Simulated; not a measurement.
# B4Bi4, LDA: a self-consistent calculation at fixed positions

Program: an electronic-structure code (development build), plane waves with its own PAW datasets. The cell is a known structure type with other elements put in, then strained and with its atoms displaced. It was generated, and needn't be a real material.

## Input

Lengths are in Å, energies in eV and positions fractional. Keys for the starting density, mixing and convergence are left out.

```yaml
crystal:
  lattice:
    - [6.567919, 0.001775, 0.070828]
    - [0.001631, 5.800504, -0.045236]
    - [0.036878, -0.025621, 3.509024]
  atoms:
    - { symbol: B, position: [0.156117, 0.983177, 0.240569] }
    - { symbol: B, position: [0.826492, 0.996729, 0.791686] }
    - { symbol: B, position: [0.695755, 0.496551, 0.758764] }
    - { symbol: B, position: [0.332459, 0.478137, 0.235772] }
    - { symbol: Bi, position: [0.633931, 0.194434, 0.254167] }
    - { symbol: Bi, position: [0.386702, 0.81058, 0.733578] }
    - { symbol: Bi, position: [0.150114, 0.294195, 0.76066] }
    - { symbol: Bi, position: [0.876323, 0.701953, 0.187355] }
kpoints:
  mp_grid: { grid: [3, 3, 5], shift: [0.5, 0.0, 0.5] }
magnetization:
  spin_polarized: false
scf:
  occupations: { method: fermi_dirac }
  lower_state_search: "off"
hamiltonian:
  pseudopotentials: { kind: paw }
  xc: lda
basis:
  ecutwfc: 420
```

## Result

- Free energy: -48930.1802 eV per cell, -6116.2725 eV per atom (its zero depends on the PAW datasets)
- Energy extrapolated to zero smearing: -48930.1156 eV per cell
- Valence electrons: 72
- k-points at the start of the run: 23
- Spin: not polarised

Electrons near each atom are the smooth valence density's integral over a sphere (radii in Å: B 1.15, Bi 1.40). The spheres may overlap, only waves up to 11 Å⁻¹ are summed, and the values aren't ionic charges.

| Atom | Electrons |
|---|---|
| B 1 | 2.53 |
| B 2 | 2.62 |
| B 3 | 2.56 |
| B 4 | 2.56 |
| Bi 5 | 13.05 |
| Bi 6 | 12.96 |
| Bi 7 | 13.05 |
| Bi 8 | 13.13 |

Long-wave Fourier components of the smooth valence density, as its integral over the cell times exp(-iG·r), in electrons:

| h k l | d, Å | Re | Im |
|---|---|---|---|
| 1 0 0 | 6.567 | -1.10 | 0.12 |
| 0 1 0 | 5.800 | 1.75 | -0.30 |
| 1 1 0 | 4.349 | -7.21 | 0.95 |
| 1 -1 0 | 4.346 | -4.08 | -0.47 |
| 0 0 1 | 3.508 | 3.67 | 0.58 |
| 2 0 0 | 3.283 | -5.71 | 0.59 |
| 1 0 1 | 3.122 | 21.9 | 1.14 |
| 1 0 -1 | 3.067 | -14.7 | 3.55 |
| 0 1 -1 | 3.022 | -0.98 | 1.64 |
| 0 1 1 | 2.982 | -1.38 | 1.99 |
| 0 2 0 | 2.900 | -19.0 | 0.77 |
| 2 1 0 | 2.858 | -26.5 | 3.72 |
| 2 -1 0 | 2.856 | 28.7 | -4.67 |
| 1 -1 1 | 2.764 | -14.9 | -0.71 |

This state isn't known to be the ground state.
